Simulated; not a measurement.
# VC2H6, PBE: a self-consistent calculation at fixed positions

Program: an electronic-structure code (development build), plane waves with its own PAW datasets. The system is an isolated atom, molecule or cluster in a periodic box.

## Input

Lengths are in Å, energies in eV and positions fractional. Keys for the starting density, mixing and convergence are left out.

```yaml
crystal:
  lattice:
    - [12.349943, 0.0, 0.0]
    - [0.0, 12.349943, 0.0]
    - [0.0, 0.0, 12.349943]
  atoms:
    - { symbol: V, position: [0.5, 0.5, 0.5], spin: 2 }
    - { symbol: C, position: [0.5, 0.5, 0.679673039] }
    - { symbol: H, position: [0.5, 0.583315301, 0.708798679] }
    - { symbol: H, position: [0.427846833, 0.45834235, 0.708798679] }
    - { symbol: H, position: [0.572153167, 0.45834235, 0.708798679] }
    - { symbol: C, position: [0.5, 0.5, 0.320326961] }
    - { symbol: H, position: [0.5, 0.583315301, 0.291201321] }
    - { symbol: H, position: [0.572153167, 0.45834235, 0.291201321] }
    - { symbol: H, position: [0.427846833, 0.45834235, 0.291201321] }
kpoints:
  mp_grid: { grid: [1, 1, 1], shift: [0.0, 0.0, 0.0] }
magnetization:
  spin_polarized: true
scf:
  occupations: { method: fermi_dirac }
hamiltonian:
  pseudopotentials: { kind: paw }
  xc: pbe
basis:
  ecutwfc: 420
```

## Result

- Free energy: -3505.9800 eV per cell, -389.5533 eV per atom (its zero depends on the PAW datasets)
- Energy extrapolated to zero smearing: -3505.9294 eV per cell
- Valence electrons: 27
- k-points at the start of the run: 1 (the crystal's symmetry wasn't imposed)
- Spin: collinear
- Total spin moment of the cell: about 3.1 μB

Electrons near each atom are the smooth valence density's integral over a sphere (radii in Å: V 1.40, C 1.06, H 0.66). The spheres may overlap, only waves up to 11 Å⁻¹ are summed, and the values aren't ionic charges. The spin moments are the program's own, from other spheres that don't overlap.

| Atom | Electrons | Spin moment, μB |
|---|---|---|
| V 1 | 11.65 | 2.17 |
| C 2 | 4.39 | -0.01 |
| H 3 | 0.86 | 0.00 |
| H 4 | 0.86 | 0.00 |
| H 5 | 0.86 | 0.00 |
| C 6 | 4.39 | -0.01 |
| H 7 | 0.86 | 0.00 |
| H 8 | 0.86 | 0.00 |
| H 9 | 0.86 | 0.00 |

Long-wave Fourier components of the smooth valence density, as its integral over the cell times exp(-iG·r), in electrons:

| h k l | d, Å | Re | Im |
|---|---|---|---|
| 0 0 1 | 12.350 | -17.2 | 0.00 |
| 0 1 0 | 12.350 | -25.8 | -0.03 |
| 1 0 0 | 12.350 | -25.8 | 0.00 |
| 0 1 1 | 8.733 | 16.6 | 0.01 |
| 0 1 -1 | 8.733 | 16.6 | 0.01 |
| 1 0 1 | 8.733 | 16.6 | 0.00 |
| 1 0 -1 | 8.733 | 16.6 | 0.00 |
| 1 1 0 | 8.733 | 24.7 | -0.06 |
| 1 -1 0 | 8.733 | 24.7 | 0.06 |
| 1 1 1 | 7.130 | -16.0 | 0.02 |
| 1 1 -1 | 7.130 | -16.0 | 0.02 |
| 1 -1 1 | 7.130 | -16.0 | -0.02 |
| 1 -1 -1 | 7.130 | -16.0 | -0.02 |
| 0 0 2 | 6.175 | 1.94 | 0.00 |

This state isn't known to be the ground state.
